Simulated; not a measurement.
# N2CeSr, PBEsol with spin-orbit coupling: a self-consistent calculation at fixed positions

Program: an electronic-structure code (development build), plane waves with its own PAW datasets. The cell is strained, with displaced atoms. It was generated, and needn't be a real material.

## Input

Lengths are in Å, energies in eV and positions fractional. Keys for the starting density, mixing and convergence are left out.

```yaml
crystal:
  lattice:
    - [1.834462, 3.177312, -0.018124]
    - [-1.842376, 3.181881, -0.006608]
    - [-1.858771, 1.038546, 6.113287]
  atoms:
    - { symbol: "N", position: [0.226745, 0.522244, 0.687499] }
    - { symbol: "N", position: [0.781517, 0.471834, 0.295448] }
    - { symbol: Ce, position: [0.473348, 0.008972, 0.494293], spin: 1, spin_axis: [-0.28714, 0.16043, 0.94436] }
    - { symbol: Sr, position: [0.996784, 0.023117, 0.985942] }
kpoints:
  mp_grid: { grid: [6, 6, 3], shift: [0.0, 0.5, 0.0] }
magnetization:
  noncollinear: true
  spin_orbit: true
scf:
  occupations: { method: fermi_dirac, width: 0.0342 }
hamiltonian:
  pseudopotentials: { kind: paw_fr }
  xc: pbesol
basis:
  ecutwfc: 420
```

## Result

- Free energy: -10745.2971 eV per cell, -2686.3243 eV per atom (its zero depends on the PAW datasets)
- Energy extrapolated to zero smearing: -10745.2971 eV per cell
- Valence electrons: 32
- k-points at the start of the run: 108
- Spin: spinor wavefunctions, with every site's spin moment under 0.01 μB

Electrons near each atom are the smooth valence density's integral over a sphere (radii in Å: N 1.02, Ce 1.40, Sr 1.40). The spheres may overlap, only waves up to 11 Å⁻¹ are summed, and the values aren't ionic charges.

| Atom | Electrons |
|---|---|
| N 1 | 4.72 |
| N 2 | 4.70 |
| Ce 3 | 9.46 |
| Sr 4 | 8.09 |

Long-wave Fourier components of the smooth valence density, as its integral over the cell times exp(-iG·r), in electrons:

| h k l | d, Å | Re | Im |
|---|---|---|---|
| 0 0 1 | 6.111 | -4.52 | 0.19 |
| 0 1 1 | 3.140 | 1.34 | -0.09 |
| 1 1 0 | 3.137 | -0.09 | -1.15 |
| 1 0 0 | 3.128 | 1.36 | -0.76 |
| 0 0 2 | 3.056 | 3.80 | 0.56 |
| 1 0 -1 | 3.013 | 2.33 | 0.85 |
| 0 1 0 | 3.008 | 2.29 | -1.08 |
| 1 1 1 | 2.997 | 2.61 | 0.20 |
| 1 1 -1 | 2.622 | 13.1 | -0.92 |
| 0 1 2 | 2.618 | 12.7 | 0.85 |
| 1 0 1 | 2.601 | 12.5 | 1.25 |
| 1 0 -2 | 2.413 | 3.12 | -1.16 |
| 0 1 -1 | 2.403 | 3.05 | -0.60 |
| 1 1 2 | 2.393 | 4.02 | -0.01 |

This state isn't known to be the ground state. An open f shell has many self-consistent states, and a run often ends in a higher one.
